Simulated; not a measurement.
# Se5Li2Cd4, PBE: a self-consistent calculation at fixed positions

Program: an electronic-structure code (development build), plane waves with its own PAW datasets. The cell is a stack of two films. It was generated, and needn't be a real material.

## Input

Lengths are in Å, energies in eV and positions fractional. Keys for the starting density, mixing and convergence are left out.

```yaml
crystal:
  lattice:
    - [4.299548, -0.144459, -0.046652]
    - [2.024667, 3.676057, 0.084937]
    - [-0.196881, 0.527578, 17.814998]
  atoms:
    - { symbol: Se, position: [0.888279, 0.298578, 0.165533] }
    - { symbol: Li, position: [0.88608, 0.346141, 0.026541] }
    - { symbol: Li, position: [0.556006, 0.960744, 0.118512] }
    - { symbol: Cd, position: [0.8021, 0.070328, 0.51618] }
    - { symbol: Cd, position: [0.816477, 0.056523, 0.910721] }
    - { symbol: Cd, position: [0.139519, 0.433246, 0.319946] }
    - { symbol: Cd, position: [0.155718, 0.374445, 0.713593] }
    - { symbol: Se, position: [0.826541, 0.050888, 0.271003] }
    - { symbol: Se, position: [0.81428, 0.065223, 0.665602] }
    - { symbol: Se, position: [0.16007, 0.383748, 0.466297] }
    - { symbol: Se, position: [0.169221, 0.371073, 0.86297] }
kpoints:
  mp_grid: { grid: [5, 5, 1], shift: [0.5, 0.0, 0.0] }
magnetization:
  spin_polarized: false
scf:
  occupations: { method: fermi_dirac }
  lower_state_search: "off"
hamiltonian:
  pseudopotentials: { kind: paw }
  xc: pbe
basis:
  ecutwfc: 420
```

## Result

- Free energy: -60776.1848 eV per cell, -5525.1077 eV per atom (its zero depends on the PAW datasets)
- Energy extrapolated to zero smearing: -60776.1414 eV per cell
- Valence electrons: 166
- k-points at the start of the run: 13
- Spin: not polarised

Electrons near each atom are the smooth valence density's integral over a sphere (radii in Å: Se 1.40, Li 1.40, Cd 1.40). The spheres may overlap, only waves up to 11 Å⁻¹ are summed, and the values aren't ionic charges.

| Atom | Electrons |
|---|---|
| Se 1 | 15.27 |
| Li 2 | 2.62 |
| Li 3 | 2.64 |
| Cd 4 | 18.76 |
| Cd 5 | 18.79 |
| Cd 6 | 18.82 |
| Cd 7 | 18.77 |
| Se 8 | 15.32 |
| Se 9 | 15.11 |
| Se 10 | 15.10 |
| Se 11 | 15.10 |

Long-wave Fourier components of the smooth valence density, as its integral over the cell times exp(-iG·r), in electrons:

| h k l | d, Å | Re | Im |
|---|---|---|---|
| 0 0 1 | 17.790 | -17.9 | 4.42 |
| 0 0 2 | 8.895 | -17.4 | 14.5 |
| 0 0 3 | 5.930 | -8.00 | 22.8 |
| 0 0 4 | 4.447 | 4.89 | 23.5 |
| 1 0 0 | 3.833 | 62.2 | 15.2 |
| 1 0 -1 | 3.783 | -14.1 | 9.35 |
| 0 1 0 | 3.737 | 5.87 | -67.6 |
| 1 0 1 | 3.711 | 0.80 | 5.08 |
| 0 1 1 | 3.700 | 5.20 | 12.0 |
| 1 1 0 | 3.620 | -10.2 | 41.1 |
| 0 1 -1 | 3.616 | -2.33 | -1.72 |
| 1 0 -2 | 3.581 | -35.5 | 4.99 |
| 0 0 5 | 3.558 | -70.9 | -4.28 |
| 1 1 1 | 3.556 | -6.92 | -24.5 |

This state isn't known to be the ground state.
